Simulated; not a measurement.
# Nb2P2S2, a composed functional: a self-consistent calculation at fixed positions

Program: an electronic-structure code (development build), plane waves with its own PAW datasets. The cell is strained, with displaced atoms. It was generated, and needn't be a real material.

## Input

Lengths are in Å, energies in eV and positions fractional. Keys for the starting density, mixing and convergence are left out.

```yaml
crystal:
  lattice:
    - [-0.010798, 0.007733, 4.643188]
    - [3.367494, 0.00225, -0.007857]
    - [1.693033, 5.840077, -2.315801]
  atoms:
    - { symbol: Nb, position: [0.619064, 0.872623, 0.24112], spin: 1.0 }
    - { symbol: Nb, position: [0.369675, 0.118284, 0.753605], spin: -1.0 }
    - { symbol: P, position: [0.223539, 0.488125, 0.996073] }
    - { symbol: P, position: [0.763767, 0.5047, 0.998567] }
    - { symbol: S, position: [0.196943, 0.787701, 0.429362] }
    - { symbol: S, position: [0.799377, 0.217671, 0.578245] }
kpoints:
  mp_grid: { grid: [3, 3, 2], shift: [0, 0, 0] }
magnetization:
  spin_polarized: true
scf:
  occupations: { method: fermi_dirac }
hamiltonian:
  pseudopotentials: { kind: paw }
  xc: { preset: r2scan0, exx: 0.167 }
basis:
  ecutwfc: 500
```

## Result

The hybrid ran on the mesh above. Its free energy and density were then corrected to a 4×6×3 mesh, by adding the change that an r2SCAN run showed between the two meshes.

- Free energy: -12460.8211 eV per cell, -2076.8035 eV per atom (its zero depends on the PAW datasets)
- Valence electrons: 48
- k-points at the start of the run: 10
- Spin: collinear
- Total spin moment of the cell: about -0.3 μB

Electrons near each atom are the smooth valence density's integral over a sphere (radii in Å: Nb 1.40, P 1.39, S 1.32). The spheres may overlap, only waves up to 11 Å⁻¹ are summed, and the values aren't ionic charges. The spin moments are the program's own, from other spheres that don't overlap.

| Atom | Electrons | Spin moment, μB |
|---|---|---|
| Nb 1 | 11.54 | -0.08 |
| Nb 2 | 11.60 | -0.08 |
| P 3 | 5.13 | -0.01 |
| P 4 | 5.13 | -0.01 |
| S 5 | 5.58 | -0.02 |
| S 6 | 5.57 | -0.02 |

Long-wave Fourier components of the smooth valence density, as its integral over the cell times exp(-iG·r), in electrons:

| h k l | d, Å | Re | Im |
|---|---|---|---|
| 0 0 1 | 5.843 | -0.14 | 0.35 |
| 1 0 0 | 4.320 | -9.80 | -0.41 |
| 1 0 -1 | 4.310 | -11.7 | -0.20 |
| 0 1 1 | 3.237 | 7.95 | 0.26 |
| 0 1 0 | 3.235 | 7.67 | 0.19 |
| 1 0 1 | 2.989 | 5.65 | 0.54 |
| 1 0 -2 | 2.979 | 5.87 | -0.15 |
| 0 0 2 | 2.921 | -6.59 | -0.48 |
| 1 -1 -1 | 2.732 | -7.85 | 0.35 |
| 1 1 0 | 2.720 | -8.13 | -0.82 |
| 0 1 2 | 2.549 | -11.8 | -0.41 |
| 0 1 -1 | 2.546 | -11.8 | -0.13 |
| 1 -1 0 | 2.476 | -3.30 | -0.09 |
| 1 -1 -2 | 2.474 | -4.05 | -0.22 |

This state isn't known to be the ground state.
